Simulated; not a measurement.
# H4Cl4O6Zr2, r2SCAN: a self-consistent calculation at fixed positions

Program: an electronic-structure code (development build), plane waves with its own PAW datasets. The cell is a known structure type with other elements put in, at an estimated volume. It was generated, and needn't be a real material.

## Input

Lengths are in Å, energies in eV and positions fractional. Keys for the starting density, mixing and convergence are left out.

```yaml
crystal:
  lattice:
    - [9.417905, 0.0, 0.0]
    - [0.0, 3.969193, 0.0]
    - [0.0, 0.0, 7.053736]
  atoms:
    - { symbol: H, position: [0.117324, 0.215257, 0.041424] }
    - { symbol: H, position: [0.382676, 0.784743, 0.541424] }
    - { symbol: H, position: [0.882676, 0.215257, 0.041424] }
    - { symbol: H, position: [0.617324, 0.784743, 0.541424] }
    - { symbol: Cl, position: [0.2487, 0.2325, 0.1954] }
    - { symbol: Cl, position: [0.2513, 0.7675, 0.6954] }
    - { symbol: Cl, position: [0.7513, 0.2325, 0.1954] }
    - { symbol: Cl, position: [0.7487, 0.7675, 0.6954] }
    - { symbol: O, position: [0.0, 0.748, 0.213] }
    - { symbol: O, position: [0.5, 0.252, 0.713] }
    - { symbol: O, position: [0.0, 0.274, 0.49] }
    - { symbol: O, position: [0.5, 0.726, 0.99] }
    - { symbol: O, position: [0.0, 0.256, 0.919] }
    - { symbol: O, position: [0.5, 0.744, 0.419] }
    - { symbol: Zr, position: [0.0, 0.3215, 0.25] }
    - { symbol: Zr, position: [0.5, 0.6785, 0.75] }
kpoints:
  mp_grid: { grid: [2, 5, 3], shift: [0.0, 0.5, 0.0] }
magnetization:
  spin_polarized: false
scf:
  occupations: { method: fermi_dirac, width: 0.0819 }
  lower_state_search: "off"
hamiltonian:
  pseudopotentials: { kind: paw }
  xc: r2scan
basis:
  ecutwfc: 500
```

## Result

- Free energy: -16191.7131 eV per cell, -1011.9821 eV per atom (its zero depends on the PAW datasets)
- Energy extrapolated to zero smearing: -16191.5187 eV per cell
- Valence electrons: 92
- k-points at the start of the run: 12
- Spin: not polarised

Electrons near each atom are the smooth valence density's integral over a sphere (radii in Å: H 0.66, Cl 1.28, O 0.95, Zr 1.40). The spheres may overlap, only waves up to 11 Å⁻¹ are summed, and the values aren't ionic charges.

| Atom | Electrons |
|---|---|
| H 1 | 0.62 |
| H 2 | 0.62 |
| H 3 | 0.62 |
| H 4 | 0.62 |
| Cl 5 | 6.25 |
| Cl 6 | 6.25 |
| Cl 7 | 6.25 |
| Cl 8 | 6.25 |
| O 9 | 5.79 |
| O 10 | 5.79 |
| O 11 | 5.65 |
| O 12 | 5.65 |
| O 13 | 5.42 |
| O 14 | 5.42 |
| Zr 15 | 11.86 |
| Zr 16 | 11.86 |

Long-wave Fourier components of the smooth valence density, as its integral over the cell times exp(-iG·r), in electrons:

| h k l | d, Å | Re | Im |
|---|---|---|---|
| 1 0 1 | 5.646 | 3.42 | -25.6 |
| 1 0 -1 | 5.646 | 3.42 | 25.6 |
| 2 0 0 | 4.709 | 28.4 | 0.00 |
| 0 1 0 | 3.969 | -6.08 | 0.00 |
| 1 1 0 | 3.658 | 0.00 | -24.5 |
| 1 -1 0 | 3.658 | 0.00 | 24.5 |
| 0 0 2 | 3.527 | -18.9 | -7.09 |
| 0 1 1 | 3.459 | -14.9 | -4.35 |
| 0 1 -1 | 3.459 | 14.9 | -4.35 |
| 1 1 1 | 3.247 | 1.37 | 5.55 |
| 1 1 -1 | 3.247 | 1.37 | -5.55 |
| 1 -1 1 | 3.247 | 1.37 | 5.55 |
| 1 -1 -1 | 3.247 | 1.37 | -5.55 |
| 2 1 0 | 3.035 | -8.53 | 0.00 |

This state isn't known to be the ground state.
